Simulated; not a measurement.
# TlTm, PBEsol: a self-consistent calculation at fixed positions

Program: an electronic-structure code (development build), plane waves with its own PAW datasets. The cell is a known structure type with other elements put in, at an estimated volume. It was generated, and needn't be a real material.

## Input

Lengths are in Å, energies in eV and positions fractional. Keys for the starting density, mixing and convergence are left out.

```yaml
crystal:
  lattice:
    - [0.0, 2.873361, 2.873361]
    - [2.873361, 0.0, 2.873361]
    - [2.873361, 2.873361, 0.0]
  atoms:
    - { symbol: Tl, position: [0.5, 0.5, 0.5] }
    - { symbol: Tm, position: [0.0, 0.0, 0.0] }
kpoints:
  mp_grid: { grid: [5, 5, 5], shift: [0.0, 0.0, 0.0] }
magnetization:
  spin_polarized: false
scf:
  occupations: { method: fermi_dirac, width: 0.0241 }
  lower_state_search: "off"
hamiltonian:
  pseudopotentials: { kind: paw }
  xc: pbesol
basis:
  ecutwfc: 420
```

## Result

- Free energy: -24090.6107 eV per cell, -12045.3053 eV per atom (its zero depends on the PAW datasets)
- Energy extrapolated to zero smearing: -24090.5914 eV per cell
- Valence electrons: 36
- k-points at the start of the run: 10
- Spin: not polarised

Electrons near each atom are the smooth valence density's integral over a sphere (radii in Å: Tl 1.40, Tm 1.40). The spheres may overlap, only waves up to 11 Å⁻¹ are summed, and the values aren't ionic charges.

| Atom | Electrons |
|---|---|
| Tl 1 | 11.55 |
| Tm 2 | 21.07 |

Long-wave Fourier components of the smooth valence density, as its integral over the cell times exp(-iG·r), in electrons:

| h k l | d, Å | Re | Im |
|---|---|---|---|
| 0 1 0 | 3.318 | 9.03 | 0.00 |
| 1 0 0 | 3.318 | 9.03 | 0.00 |
| 1 1 1 | 3.318 | 9.03 | 0.00 |
| 0 0 1 | 3.318 | 9.03 | 0.00 |
| 0 1 1 | 2.873 | 21.9 | 0.00 |
| 1 0 1 | 2.873 | 21.9 | 0.00 |
| 1 1 0 | 2.873 | 21.9 | 0.00 |
| 1 1 2 | 2.032 | 15.7 | 0.00 |
| 1 -1 0 | 2.032 | 15.7 | 0.00 |
| 0 1 -1 | 2.032 | 15.7 | 0.00 |
| 1 0 -1 | 2.032 | 15.7 | 0.00 |
| 1 2 1 | 2.032 | 15.7 | 0.00 |
| 2 1 1 | 2.032 | 15.7 | 0.00 |
| 0 2 1 | 1.733 | 7.24 | 0.00 |

This state isn't known to be the ground state.
